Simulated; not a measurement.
# Zn4P6ErCa3Cu2, r2SCAN: a self-consistent calculation at fixed positions

Program: an electronic-structure code (development build), plane waves with its own PAW datasets. The cell is a crystal's, with a point defect. It was generated, and needn't be a real material.

## Input

Lengths are in Å, energies in eV and positions fractional. Keys for the starting density, mixing and convergence are left out.

```yaml
crystal:
  lattice:
    - [2.096392, 3.61783, 0.009658]
    - [-1.82141, 3.459069, 0.03686]
    - [-0.144249, 0.14242, 21.643308]
  atoms:
    - { symbol: Zn, position: [0.327781, 0.339304, 0.542128] }
    - { symbol: Zn, position: [0.662993, 0.653566, 0.040785] }
    - { symbol: Zn, position: [0.325711, 0.344662, 0.954815] }
    - { symbol: Zn, position: [0.661299, 0.64926, 0.458119] }
    - { symbol: P, position: [0.339416, 0.336794, 0.746962] }
    - { symbol: P, position: [0.667754, 0.673168, 0.253493] }
    - { symbol: Er, position: [0.999656, 0.993465, 0.65549] }
    - { symbol: Ca, position: [0.000386, 0.005098, 0.157303] }
    - { symbol: Ca, position: [0.039994, 0.978716, 0.842169] }
    - { symbol: Ca, position: [0.015072, 0.991823, 0.341711] }
    - { symbol: P, position: [0.33548, 0.333791, 0.074284] }
    - { symbol: P, position: [0.674079, 0.668814, 0.57669] }
    - { symbol: P, position: [0.328315, 0.338914, 0.426267] }
    - { symbol: P, position: [0.665191, 0.671961, 0.925633] }
    - { symbol: Cu, position: [0.333415, 0.326004, 0.250342] }
    - { symbol: Cu, position: [0.666175, 0.655747, 0.753171] }
kpoints:
  mp_grid: { grid: [5, 5, 1], shift: [0.5, 0.0, 0.0] }
magnetization:
  spin_polarized: false
scf:
  occupations: { method: fermi_dirac }
  lower_state_search: standard
hamiltonian:
  pseudopotentials: { kind: paw }
  xc: r2scan
basis:
  ecutwfc: 500
```

## Result

- Free energy: -48695.8463 eV per cell, -3043.4904 eV per atom (its zero depends on the PAW datasets)
- Valence electrons: 168
- Spin: not polarised

Electrons near each atom are the smooth valence density's integral over a sphere (radii in Å: Zn 1.40, P 1.39, Er 1.40, Ca 1.40, Cu 1.40). The spheres may overlap, only waves up to 11 Å⁻¹ are summed, and the values aren't ionic charges.

| Atom | Electrons |
|---|---|
| Zn 1 | 11.41 |
| Zn 2 | 11.41 |
| Zn 3 | 11.44 |
| Zn 4 | 11.40 |
| P 5 | 4.76 |
| P 6 | 4.80 |
| Er 7 | 19.99 |
| Ca 8 | 8.43 |
| Ca 9 | 8.46 |
| Ca 10 | 8.47 |
| P 11 | 4.69 |
| P 12 | 4.75 |
| P 13 | 4.71 |
| P 14 | 4.73 |
| Cu 15 | 18.89 |
| Cu 16 | 18.87 |

Long-wave Fourier components of the smooth valence density, as its integral over the cell times exp(-iG·r), in electrons:

| h k l | d, Å | Re | Im |
|---|---|---|---|
| 0 0 1 | 21.640 | -6.62 | 10.2 |
| 0 0 2 | 10.820 | -14.7 | -9.75 |
| 0 0 3 | 7.213 | 10.5 | 3.47 |
| 0 0 4 | 5.410 | 28.1 | 6.09 |
| 0 0 5 | 4.328 | -1.14 | -10.3 |
| 0 0 6 | 3.607 | -14.3 | 7.08 |
| 1 0 0 | 3.541 | -6.35 | -2.73 |
| 1 1 0 | 3.530 | -3.89 | -2.06 |
| 1 0 -1 | 3.497 | 11.8 | -8.04 |
| 1 1 1 | 3.491 | 12.1 | 8.05 |
| 1 0 1 | 3.491 | -23.1 | 7.60 |
| 1 1 -1 | 3.476 | -23.2 | -9.95 |
| 1 0 -2 | 3.371 | -14.9 | 10.1 |
| 1 1 2 | 3.370 | -10.4 | -8.97 |

This state isn't known to be the ground state.
